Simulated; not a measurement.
# O6Br6Te, PBE: a self-consistent calculation at fixed positions

Program: an electronic-structure code (development build), plane waves with its own PAW datasets. The cell is a known structure type with other elements put in, then strained and with its atoms displaced. It was generated, and needn't be a real material.

## Input

Lengths are in Å, energies in eV and positions fractional. Keys for the starting density, mixing and convergence are left out.

```yaml
crystal:
  lattice:
    - [4.977874, 2.824418, 3.239142]
    - [-4.979739, 2.759024, 3.299989]
    - [-0.057566, -5.571976, 3.259408]
  atoms:
    - { symbol: O, position: [0.292158, 0.956345, 0.118109] }
    - { symbol: O, position: [0.12677, 0.287732, 0.944602] }
    - { symbol: O, position: [0.942928, 0.119078, 0.30164] }
    - { symbol: O, position: [0.717376, 0.048252, 0.881231] }
    - { symbol: O, position: [0.872345, 0.733738, 0.049905] }
    - { symbol: O, position: [0.048954, 0.879203, 0.709521] }
    - { symbol: Br, position: [0.137535, 0.283572, 0.583889] }
    - { symbol: Br, position: [0.566891, 0.147962, 0.27602] }
    - { symbol: Br, position: [0.289302, 0.563563, 0.136224] }
    - { symbol: Br, position: [0.853948, 0.71601, 0.422397] }
    - { symbol: Br, position: [0.437869, 0.843831, 0.702805] }
    - { symbol: Br, position: [0.713242, 0.434417, 0.835954] }
    - { symbol: Te, position: [0.986168, 0.992774, 0.988803] }
kpoints:
  mp_grid: { grid: [3, 3, 3], shift: [0.5, 0.5, 0.5] }
magnetization:
  spin_polarized: false
scf:
  occupations: { method: fermi_dirac }
  lower_state_search: "off"
hamiltonian:
  pseudopotentials: { kind: paw }
  xc: pbe
basis:
  ecutwfc: 420
```

## Result

- Free energy: -27063.9897 eV per cell, -2081.8454 eV per atom (its zero depends on the PAW datasets)
- Energy extrapolated to zero smearing: -27063.8020 eV per cell
- Valence electrons: 94
- k-points at the start of the run: 14
- Spin: not polarised

Electrons near each atom are the smooth valence density's integral over a sphere (radii in Å: O 0.95, Br 1.40, Te 1.40). The spheres may overlap, only waves up to 11 Å⁻¹ are summed, and the values aren't ionic charges.

| Atom | Electrons |
|---|---|
| O 1 | 5.43 |
| O 2 | 5.46 |
| O 3 | 5.41 |
| O 4 | 5.54 |
| O 5 | 5.59 |
| O 6 | 5.49 |
| Br 7 | 5.78 |
| Br 8 | 5.78 |
| Br 9 | 5.79 |
| Br 10 | 5.75 |
| Br 11 | 5.75 |
| Br 12 | 5.75 |
| Te 13 | 14.75 |

Long-wave Fourier components of the smooth valence density, as its integral over the cell times exp(-iG·r), in electrons:

| h k l | d, Å | Re | Im |
|---|---|---|---|
| 0 1 0 | 6.460 | 24.4 | 0.77 |
| 1 0 0 | 6.436 | 23.4 | 1.94 |
| 0 0 1 | 6.353 | 23.4 | 1.91 |
| 1 -1 0 | 4.978 | 14.4 | 1.60 |
| 1 0 -1 | 4.893 | 11.4 | -1.20 |
| 0 1 -1 | 4.837 | 12.6 | 0.60 |
| 0 1 1 | 4.274 | 9.29 | 0.39 |
| 1 1 0 | 4.232 | 8.64 | 2.07 |
| 1 0 1 | 4.224 | 8.10 | 1.81 |
| 1 -1 -1 | 3.953 | 8.57 | -0.39 |
| 1 -1 1 | 3.885 | 7.09 | 1.72 |
| 1 1 -1 | 3.849 | 4.63 | 2.01 |
| 1 1 1 | 3.266 | 11.8 | 3.65 |
| 0 2 0 | 3.230 | 6.24 | 1.78 |

This state isn't known to be the ground state.
